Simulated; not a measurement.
# Al2ErGe2, a composed functional: a self-consistent calculation at fixed positions

Program: an electronic-structure code (development build), plane waves with its own PAW datasets. The cell is a known structure type with other elements put in, then strained and with its atoms displaced. It was generated, and needn't be a real material.

## Input

Lengths are in Å, energies in eV and positions fractional. Keys for the starting density, mixing and convergence are left out.

```yaml
crystal:
  lattice:
    - [4.016185, 0.002777, -0.001361]
    - [-2.005687, 3.481392, -0.005826]
    - [-0.002165, -0.011948, 6.390657]
  atoms:
    - { symbol: Al, position: [0.315523, 0.609968, 0.64663] }
    - { symbol: Al, position: [0.629256, 0.304048, 0.35963] }
    - { symbol: Er, position: [0.051222, 0.021685, 0.018893] }
    - { symbol: Ge, position: [0.300168, 0.623069, 0.248677] }
    - { symbol: Ge, position: [0.675407, 0.352667, 0.742804] }
kpoints:
  mp_grid: { grid: [5, 5, 3], shift: [0.0, 0.5, 0.0] }
magnetization:
  spin_polarized: false
scf:
  occupations: { method: fermi_dirac }
  lower_state_search: "off"
hamiltonian:
  pseudopotentials: { kind: paw }
  xc: { exchange: { b88: 0.54, rpbe: 0.46 }, correlation: pbesol }
basis:
  ecutwfc: 420
```

## Result

- Free energy: -21825.4798 eV per cell, -4365.0960 eV per atom (its zero depends on the PAW datasets)
- Energy extrapolated to zero smearing: -21825.2091 eV per cell
- Valence electrons: 56
- k-points at the start of the run: 38
- Spin: not polarised

Electrons near each atom are the smooth valence density's integral over a sphere (radii in Å: Al 1.40, Er 1.40, Ge 1.40). The spheres may overlap, only waves up to 11 Å⁻¹ are summed, and the values aren't ionic charges.

| Atom | Electrons |
|---|---|
| Al 1 | 2.46 |
| Al 2 | 2.43 |
| Er 3 | 20.26 |
| Ge 4 | 13.53 |
| Ge 5 | 13.49 |

Long-wave Fourier components of the smooth valence density, as its integral over the cell times exp(-iG·r), in electrons:

| h k l | d, Å | Re | Im |
|---|---|---|---|
| 0 0 1 | 6.391 | 16.5 | -2.29 |
| 0 1 0 | 3.483 | 0.85 | -3.52 |
| 1 0 0 | 3.481 | 6.10 | -5.85 |
| 1 -1 0 | 3.477 | 5.69 | -2.91 |
| 0 0 2 | 3.195 | -5.77 | -4.68 |
| 0 1 -1 | 3.063 | 1.28 | -0.66 |
| 1 0 -1 | 3.060 | 32.5 | -2.16 |
| 1 -1 1 | 3.056 | 31.4 | -3.85 |
| 1 0 1 | 3.054 | -3.61 | -8.03 |
| 0 1 1 | 3.053 | 28.9 | -2.27 |
| 1 -1 -1 | 3.053 | -1.79 | -0.59 |
| 0 1 -2 | 2.359 | 23.5 | 1.46 |
| 1 0 -2 | 2.357 | 17.9 | -0.79 |
| 1 -1 2 | 2.354 | 17.8 | -4.62 |

This state isn't known to be the ground state.
